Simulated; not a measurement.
# Bi2P4F8Li2, a composed functional: a self-consistent calculation at fixed positions

Program: an electronic-structure code (development build), plane waves with its own PAW datasets. The cell is a known structure type with other elements put in, at an estimated volume, with no exact symmetry. It was generated, and needn't be a real material.

## Input

Lengths are in Å, energies in eV and positions fractional. Keys for the starting density, mixing and convergence are left out.

```yaml
crystal:
  lattice:
    - [7.45889419, 0.00977482, 0.00385355]
    - [0.00977482, 7.33399097, -0.02373539]
    - [0.0024281, -0.01495919, 4.62457107]
  atoms:
    - { symbol: Bi, position: [0.228314, 0.266714, 0.508256] }
    - { symbol: Bi, position: [0.739597, 0.762448, 0.506627] }
    - { symbol: P, position: [0.009247, 0.987178, 0.994405] }
    - { symbol: P, position: [0.500417, 0.982401, 0.004716] }
    - { symbol: P, position: [0.532881, 0.517816, 0.004028] }
    - { symbol: P, position: [0.01021, 0.50103, 0.990314] }
    - { symbol: F, position: [0.25557, 0.958373, 0.240471] }
    - { symbol: F, position: [0.505903, 0.243037, 0.235309] }
    - { symbol: F, position: [0.238891, 0.527621, 0.269873] }
    - { symbol: F, position: [0.982906, 0.262652, 0.239733] }
    - { symbol: F, position: [0.729291, 0.030411, 0.701762] }
    - { symbol: F, position: [0.019926, 0.749149, 0.793257] }
    - { symbol: F, position: [0.726756, 0.486903, 0.785013] }
    - { symbol: F, position: [0.475104, 0.739264, 0.772867] }
    - { symbol: Li, position: [0.752411, 0.260362, 0.567646] }
    - { symbol: Li, position: [0.290369, 0.756073, 0.495209] }
kpoints:
  mp_grid: { grid: [3, 3, 4], shift: [0.5, 0.0, 0.5] }
magnetization:
  spin_polarized: false
scf:
  occupations: { method: fermi_dirac }
  lower_state_search: "off"
hamiltonian:
  pseudopotentials: { kind: paw }
  xc: { exchange: { rpbe: 0.4, pbe: 0.6 }, correlation: pbe }
basis:
  ecutwfc: 420
```

## Result

- Free energy: -34708.3450 eV per cell, -2169.2716 eV per atom (its zero depends on the PAW datasets)
- Energy extrapolated to zero smearing: -34708.2532 eV per cell
- Valence electrons: 112
- k-points at the start of the run: 18
- Spin: not polarised

Electrons near each atom are the smooth valence density's integral over a sphere (radii in Å: Bi 1.40, P 1.39, F 0.96, Li 1.40). The spheres may overlap, only waves up to 11 Å⁻¹ are summed, and the values aren't ionic charges.

| Atom | Electrons |
|---|---|
| Bi 1 | 12.61 |
| Bi 2 | 12.66 |
| P 3 | 4.13 |
| P 4 | 4.11 |
| P 5 | 4.62 |
| P 6 | 4.20 |
| F 7 | 6.67 |
| F 8 | 6.65 |
| F 9 | 6.70 |
| F 10 | 6.69 |
| F 11 | 6.73 |
| F 12 | 6.70 |
| F 13 | 6.77 |
| F 14 | 6.74 |
| Li 15 | 3.18 |
| Li 16 | 3.22 |

Long-wave Fourier components of the smooth valence density, as its integral over the cell times exp(-iG·r), in electrons:

| h k l | d, Å | Re | Im |
|---|---|---|---|
| 1 0 0 | 7.459 | -1.22 | -0.52 |
| 0 1 0 | 7.334 | -1.30 | 2.34 |
| 1 1 0 | 5.236 | -12.6 | -1.66 |
| 1 -1 0 | 5.223 | 10.0 | 4.39 |
| 0 0 1 | 4.625 | -11.0 | 1.18 |
| 1 0 1 | 3.932 | -20.9 | -1.46 |
| 1 0 -1 | 3.929 | 21.8 | 1.25 |
| 0 1 -1 | 3.923 | 16.2 | 2.68 |
| 0 1 1 | 3.900 | -19.7 | 1.81 |
| 2 0 0 | 3.729 | -12.8 | -6.66 |
| 0 2 0 | 3.667 | -14.2 | 3.37 |
| 1 1 -1 | 3.473 | 14.5 | -4.23 |
| 1 -1 1 | 3.471 | -13.5 | -6.67 |
| 1 1 1 | 3.460 | 14.7 | -1.49 |

This state isn't known to be the ground state.
